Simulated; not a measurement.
# Rb2NaF6Mo, r2SCAN: a self-consistent calculation at fixed positions

Program: an electronic-structure code (development build), plane waves with its own PAW datasets. The cell is a known structure type with other elements put in, then strained and with its atoms displaced. It was generated, and needn't be a real material.

## Input

Lengths are in Å, energies in eV and positions fractional. Keys for the starting density, mixing and convergence are left out.

```yaml
crystal:
  lattice:
    - [-0.096504, 4.278426, 4.306366]
    - [4.25581, -0.056856, 4.266718]
    - [4.237638, 4.220606, -0.038684]
  atoms:
    - { symbol: Rb, position: [0.243881, 0.243254, 0.239836] }
    - { symbol: Rb, position: [0.733442, 0.747266, 0.766943] }
    - { symbol: Na, position: [0.479022, 0.499888, 0.498064] }
    - { symbol: F, position: [0.77157, 0.252168, 0.224831] }
    - { symbol: F, position: [0.247813, 0.739171, 0.261813] }
    - { symbol: F, position: [0.252252, 0.757572, 0.753594] }
    - { symbol: F, position: [0.760949, 0.248499, 0.76016] }
    - { symbol: F, position: [0.246724, 0.250967, 0.722997] }
    - { symbol: F, position: [0.766395, 0.757058, 0.248186] }
    - { symbol: Mo, position: [0.985708, 0.009615, 0.997472] }
kpoints:
  mp_grid: { grid: [4, 4, 4], shift: [0.0, 0.5, 0.0] }
magnetization:
  spin_polarized: false
scf:
  occupations: { method: fermi_dirac }
  lower_state_search: "off"
hamiltonian:
  pseudopotentials: { kind: paw }
  xc: r2scan
basis:
  ecutwfc: 500
```

## Result

- Free energy: -17880.2792 eV per cell, -1788.0279 eV per atom (its zero depends on the PAW datasets)
- Energy extrapolated to zero smearing: -17880.0780 eV per cell
- Valence electrons: 83
- k-points at the start of the run: 32
- Spin: not polarised

Electrons near each atom are the smooth valence density's integral over a sphere (radii in Å: Rb 1.40, Na 1.40, F 0.96, Mo 1.40). The spheres may overlap, only waves up to 11 Å⁻¹ are summed, and the values aren't ionic charges.

| Atom | Electrons |
|---|---|
| Rb 1 | 7.46 |
| Rb 2 | 7.46 |
| Na 3 | 8.71 |
| F 4 | 6.75 |
| F 5 | 6.73 |
| F 6 | 6.73 |
| F 7 | 6.76 |
| F 8 | 6.73 |
| F 9 | 6.74 |
| Mo 10 | 12.65 |

Long-wave Fourier components of the smooth valence density, as its integral over the cell times exp(-iG·r), in electrons:

| h k l | d, Å | Re | Im |
|---|---|---|---|
| 1 0 0 | 5.032 | 4.72 | -0.32 |
| 0 1 0 | 4.970 | 3.18 | -0.61 |
| 0 0 1 | 4.942 | 4.09 | 0.04 |
| 1 1 1 | 4.883 | 5.65 | -0.78 |
| 1 1 0 | 4.305 | 18.3 | -0.26 |
| 0 1 1 | 4.293 | 18.4 | -0.48 |
| 1 0 1 | 4.277 | 18.1 | 3.30 |
| 1 -1 0 | 3.071 | 11.9 | 3.49 |
| 1 0 -1 | 3.068 | 12.1 | 5.70 |
| 0 1 -1 | 3.034 | 11.8 | -1.25 |
| 2 1 1 | 3.034 | 11.6 | 4.04 |
| 1 2 1 | 3.013 | 11.7 | 2.33 |
| 1 1 2 | 2.990 | 11.1 | 4.30 |
| 1 -1 -1 | 2.621 | -0.65 | 0.42 |

This state isn't known to be the ground state.
